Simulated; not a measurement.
# Ag6B2O6, r2SCAN: a self-consistent calculation at fixed positions

Program: an electronic-structure code (development build), plane waves with its own PAW datasets. The cell is a slab in vacuum. It was generated, and needn't be a real material.

## Input

Lengths are in Å, energies in eV and positions fractional. Keys for the starting density, mixing and convergence are left out.

```yaml
crystal:
  lattice:
    - [5.937654, 0.0, 0.0]
    - [-2.250195, 5.275978, 0.0]
    - [0.0, 0.0, 16.252465]
  atoms:
    - { symbol: Ag, position: [0.058922, 0.567514, 0.030403] }
    - { symbol: Ag, position: [0.246848, 0.77569, 0.228628] }
    - { symbol: Ag, position: [0.609179, 0.637684, 0.135792] }
    - { symbol: Ag, position: [0.816722, 0.886779, 0.32837] }
    - { symbol: Ag, position: [0.521814, 0.04884, 0.035893] }
    - { symbol: Ag, position: [0.799765, 0.329354, 0.234885] }
    - { symbol: B, position: [0.137755, 0.155699, 0.134422] }
    - { symbol: B, position: [0.323019, 0.402522, 0.327115] }
    - { symbol: O, position: [0.375271, 0.282515, 0.104029] }
    - { symbol: O, position: [0.646468, 0.536764, 0.303284] }
    - { symbol: O, position: [0.003707, 0.293574, 0.129111] }
    - { symbol: O, position: [0.225419, 0.54888, 0.328253] }
    - { symbol: O, position: [0.063001, 0.950012, 0.168156] }
    - { symbol: O, position: [0.236464, 0.143752, 0.337037] }
kpoints:
  mp_grid: { grid: [4, 4, 1], shift: [0.0, 0.0, 0.0] }
magnetization:
  spin_polarized: false
scf:
  occupations: { method: fermi_dirac }
  lower_state_search: "off"
hamiltonian:
  pseudopotentials: { kind: paw }
  xc: r2scan
basis:
  ecutwfc: 500
```

## Result

- Free energy: -49339.2662 eV per cell, -3524.2333 eV per atom (its zero depends on the PAW datasets)
- Energy extrapolated to zero smearing: -49339.1804 eV per cell
- Valence electrons: 156
- k-points at the start of the run: 10
- Spin: not polarised

Electrons near each atom are the smooth valence density's integral over a sphere (radii in Å: Ag 1.40, B 1.15, O 0.95). The spheres may overlap, only waves up to 11 Å⁻¹ are summed, and the values aren't ionic charges.

| Atom | Electrons |
|---|---|
| Ag 1 | 17.85 |
| Ag 2 | 18.15 |
| Ag 3 | 17.96 |
| Ag 4 | 18.09 |
| Ag 5 | 17.87 |
| Ag 6 | 18.02 |
| B 7 | 6.27 |
| B 8 | 5.26 |
| O 9 | 5.85 |
| O 10 | 5.67 |
| O 11 | 5.89 |
| O 12 | 6.02 |
| O 13 | 6.02 |
| O 14 | 5.74 |

Long-wave Fourier components of the smooth valence density, as its integral over the cell times exp(-iG·r), in electrons:

| h k l | d, Å | Re | Im |
|---|---|---|---|
| 0 0 1 | 16.253 | 48.6 | -109 |
| 0 0 2 | 8.126 | -28.4 | -28.5 |
| 1 0 0 | 5.462 | 3.50 | 4.35 |
| 0 0 3 | 5.418 | 22.5 | -2.51 |
| 0 1 0 | 5.276 | -7.84 | 13.2 |
| 1 0 1 | 5.177 | 0.12 | -10.1 |
| 1 0 -1 | 5.177 | -13.7 | 0.23 |
| 0 1 1 | 5.018 | 3.56 | 5.23 |
| 0 1 -1 | 5.018 | -19.2 | -7.03 |
| 1 -1 0 | 4.867 | -15.6 | -1.47 |
| 1 -1 1 | 4.662 | -28.1 | -6.55 |
| 1 -1 -1 | 4.662 | -27.9 | -4.80 |
| 1 0 2 | 4.533 | -12.5 | -0.10 |
| 1 0 -2 | 4.533 | -5.43 | -17.7 |

This state isn't known to be the ground state.
